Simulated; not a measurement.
# CaMgC2O6, a composed functional: a self-consistent calculation at fixed positions

Program: an electronic-structure code (development build), plane waves with its own PAW datasets. The cell matches entry 9001010 of the Crystallography Open Database, at 0.988 times its volume per atom.

## Input

Lengths are in Å, energies in eV and positions fractional. Keys for the starting density, mixing and convergence are left out.

```yaml
crystal:
  lattice:
    - [2.398639, 4.154563, 0.0]
    - [-2.398639, 4.154563, 0.0]
    - [0.0, -2.769706, 5.356204]
  atoms:
    - { symbol: Ca, position: [0.0, 0.0, 0.0] }
    - { symbol: Mg, position: [0.5, 0.5, 0.5] }
    - { symbol: C, position: [0.24305, 0.24305, 0.72915] }
    - { symbol: C, position: [0.75695, 0.75695, 0.27085] }
    - { symbol: O, position: [0.48975, 0.96165, 0.73245] }
    - { symbol: O, position: [0.28105, 0.48975, 0.73245] }
    - { symbol: O, position: [0.96165, 0.28105, 0.73245] }
    - { symbol: O, position: [0.51025, 0.03835, 0.26755] }
    - { symbol: O, position: [0.71895, 0.51025, 0.26755] }
    - { symbol: O, position: [0.03835, 0.71895, 0.26755] }
kpoints:
  mp_grid: { grid: [3, 3, 2], shift: [0, 0, 0] }
magnetization:
  spin_polarized: false
scf:
  occupations: { method: fermi_dirac }
hamiltonian:
  pseudopotentials: { kind: paw }
  xc:
    exchange: pbe
    correlation: pbe
    exx: { coeff: 0.241, omega: 0.162 }
basis:
  ecutwfc: 420
```

## Result

The hybrid ran on the mesh above. Its free energy and density were then corrected to a 5×5×4 mesh, by adding the change that a PBE run showed between the two meshes.

- Free energy: -7654.1007 eV per cell, -765.4101 eV per atom (its zero depends on the PAW datasets)
- Valence electrons: 64
- k-points at the start of the run: 10
- Spin: not polarised

Electrons near each atom are the smooth valence density's integral over a sphere (radii in Å: Ca 1.40, Mg 1.40, C 1.06, O 0.95). The spheres may overlap, only waves up to 11 Å⁻¹ are summed, and the values aren't ionic charges.

| Atom | Electrons |
|---|---|
| Ca 1 | 8.46 |
| Mg 2 | 9.52 |
| C 3 | 6.08 |
| C 4 | 6.08 |
| O 5 | 6.04 |
| O 6 | 6.04 |
| O 7 | 6.04 |
| O 8 | 6.04 |
| O 9 | 6.04 |
| O 10 | 6.04 |

Long-wave Fourier components of the smooth valence density, as its integral over the cell times exp(-iG·r), in electrons:

| h k l | d, Å | Re | Im |
|---|---|---|---|
| 0 0 1 | 5.356 | -5.20 | 0.00 |
| 1 1 -1 | 4.022 | -3.10 | 0.00 |
| 0 1 0 | 4.022 | -3.10 | 0.00 |
| 1 0 0 | 4.022 | -3.10 | 0.00 |
| 1 1 0 | 3.690 | 1.64 | 0.00 |
| 0 1 -1 | 3.690 | 1.64 | 0.00 |
| 1 0 -1 | 3.690 | 1.64 | 0.00 |
| 0 1 1 | 2.888 | 23.4 | 0.00 |
| 1 0 1 | 2.888 | 23.4 | 0.00 |
| 1 1 -2 | 2.888 | 23.4 | 0.00 |
| 0 0 2 | 2.678 | -16.1 | 0.00 |
| 0 1 -2 | 2.542 | 2.07 | 0.00 |
| 1 0 -2 | 2.542 | 2.07 | 0.00 |
| 1 1 1 | 2.542 | 2.07 | 0.00 |

This state isn't known to be the ground state.
